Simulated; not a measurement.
# Fe2Cl2O2, PBE with spin-orbit coupling: a self-consistent calculation at fixed positions

Program: an electronic-structure code (development build), plane waves with its own PAW datasets. The cell is a known structure type with other elements put in, at an estimated volume. It was generated, and needn't be a real material.

## Input

Lengths are in Å, energies in eV and positions fractional. Keys for the starting density, mixing and convergence are left out.

```yaml
crystal:
  lattice:
    - [3.73514461, 0.0, 0.0]
    - [0.0, 3.26084046, 0.0]
    - [0.0, 0.0, 7.81613699]
  atoms:
    - { symbol: Fe, position: [0.0, 0.5, 0.1148], spin: 4, spin_axis: [0.0, 0.0, 1.0] }
    - { symbol: Fe, position: [0.5, 0.0, 0.8852], spin: -4, spin_axis: [0.0, 0.0, 1.0] }
    - { symbol: Cl, position: [0.0, 0.0, 0.3279] }
    - { symbol: Cl, position: [0.5, 0.5, 0.6721] }
    - { symbol: O, position: [0.0, 0.0, 0.9542] }
    - { symbol: O, position: [0.5, 0.5, 0.0458] }
kpoints:
  mp_grid: { grid: [5, 6, 3], shift: [0.0, 0.5, 0.5] }
magnetization:
  noncollinear: true
  spin_orbit: true
scf:
  occupations: { method: fermi_dirac }
hamiltonian:
  pseudopotentials: { kind: paw_fr }
  xc: pbe
basis:
  ecutwfc: 420
```

## Result

- Free energy: -12256.0337 eV per cell, -2042.6723 eV per atom (its zero depends on the PAW datasets)
- Energy extrapolated to zero smearing: -12255.9623 eV per cell
- Valence electrons: 58
- k-points at the start of the run: 24
- Spin: spinor wavefunctions
- Total spin moment of the cell: about (0.0, 0.0, 0.0) μB

Electrons near each atom are the smooth valence density's integral over a sphere (radii in Å: Fe 1.40, Cl 1.28, O 0.95). The spheres may overlap, only waves up to 11 Å⁻¹ are summed, and the values aren't ionic charges. The spin moments are the program's own, under a smooth weight round each atom that overlaps its neighbours', so an atom can show some of a neighbour's spin and they needn't add up to the total.

| Atom | Electrons | Spin moment (x, y, z), μB |
|---|---|---|
| Fe 1 | 15.90 | 0.00, 0.00, 3.43 |
| Fe 2 | 15.90 | 0.00, 0.00, -3.43 |
| Cl 3 | 6.25 | 0.00, 0.00, 0.24 |
| Cl 4 | 6.25 | 0.00, 0.00, -0.24 |
| O 5 | 5.72 | 0.00, 0.00, -0.14 |
| O 6 | 5.72 | 0.00, 0.00, 0.14 |

Long-wave Fourier components of the smooth valence density, as its integral over the cell times exp(-iG·r), in electrons:

| h k l | d, Å | Re | Im |
|---|---|---|---|
| 0 0 1 | 7.816 | 27.5 | 0.00 |
| 0 0 2 | 3.908 | 6.45 | 0.00 |
| 1 0 1 | 3.370 | 0.00 | -20.1 |
| 1 0 -1 | 3.370 | 0.00 | 20.1 |
| 0 1 1 | 3.009 | 0.00 | 11.1 |
| 0 1 -1 | 3.009 | 0.00 | -11.1 |
| 1 0 2 | 2.700 | 0.00 | -11.7 |
| 1 0 -2 | 2.700 | 0.00 | 11.7 |
| 0 0 3 | 2.605 | -0.82 | 0.00 |
| 0 1 2 | 2.504 | 0.00 | 28.4 |
| 0 1 -2 | 2.504 | 0.00 | -28.4 |
| 1 1 0 | 2.456 | -7.27 | 0.00 |
| 1 -1 0 | 2.456 | -7.27 | 0.00 |
| 1 1 1 | 2.343 | -9.42 | 0.00 |

This state isn't known to be the ground state.
